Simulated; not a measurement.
# LiPtRu2, a composed functional: a self-consistent calculation at fixed positions

Program: an electronic-structure code (development build), plane waves with its own PAW datasets. The cell is a known structure type with other elements put in, then strained and with its atoms displaced. It was generated, and needn't be a real material.

## Input

Lengths are in Å, energies in eV and positions fractional. Keys for the starting density, mixing and convergence are left out.

```yaml
crystal:
  lattice:
    - [-0.06096, 2.828972, 2.958635]
    - [2.896242, -0.128523, 3.026198]
    - [2.799557, 2.799851, -0.031838]
  atoms:
    - { symbol: Li, position: [0.004962, 0.991709, 0.014521] }
    - { symbol: Pt, position: [0.536565, 0.475882, 0.49646] }
    - { symbol: Ru, position: [0.252562, 0.22111, 0.282597] }
    - { symbol: Ru, position: [0.763308, 0.765741, 0.733132] }
kpoints:
  mp_grid: { grid: [4, 3, 4], shift: [0, 0, 0] }
magnetization:
  spin_polarized: false
scf:
  occupations: { method: fermi_dirac }
hamiltonian:
  pseudopotentials: { kind: paw }
  xc:
    exchange: pbe
    correlation: pbe
    exx: { coeff: 0.312, omega: 0.3 }
basis:
  ecutwfc: 420
```

## Result

The hybrid ran on the mesh above. Its free energy and density were then corrected to a 5×5×5 mesh, by adding the change that a PBE run showed between the two meshes.

- Free energy: -24490.1972 eV per cell, -6122.5493 eV per atom (its zero depends on the PAW datasets)
- Valence electrons: 53
- k-points at the start of the run: 26
- Spin: not polarised

Electrons near each atom are the smooth valence density's integral over a sphere (radii in Å: Li 1.40, Pt 1.40, Ru 1.40). The spheres may overlap, only waves up to 11 Å⁻¹ are summed, and the values aren't ionic charges.

| Atom | Electrons |
|---|---|
| Li 1 | 3.77 |
| Pt 2 | 17.59 |
| Ru 3 | 15.46 |
| Ru 4 | 15.45 |

Long-wave Fourier components of the smooth valence density, as its integral over the cell times exp(-iG·r), in electrons:

| h k l | d, Å | Re | Im |
|---|---|---|---|
| 0 1 0 | 3.485 | -6.94 | -1.61 |
| 1 0 0 | 3.382 | -8.88 | 2.62 |
| 0 0 1 | 3.331 | -13.1 | -0.28 |
| 1 1 1 | 3.284 | -10.0 | 0.53 |
| 1 1 0 | 3.007 | -6.31 | -0.65 |
| 0 1 1 | 2.875 | -6.42 | 1.89 |
| 1 0 1 | 2.874 | -6.28 | -0.56 |
| 0 1 -1 | 2.113 | 20.4 | 2.19 |
| 1 -1 0 | 2.090 | 20.1 | -3.79 |
| 1 2 1 | 2.089 | 20.5 | 0.42 |
| 1 0 -1 | 2.067 | 19.9 | -1.59 |
| 2 1 1 | 2.044 | 19.6 | -3.28 |
| 1 1 2 | 1.980 | 18.7 | -1.64 |
| 1 2 0 | 1.831 | -6.91 | -0.40 |

This state isn't known to be the ground state.
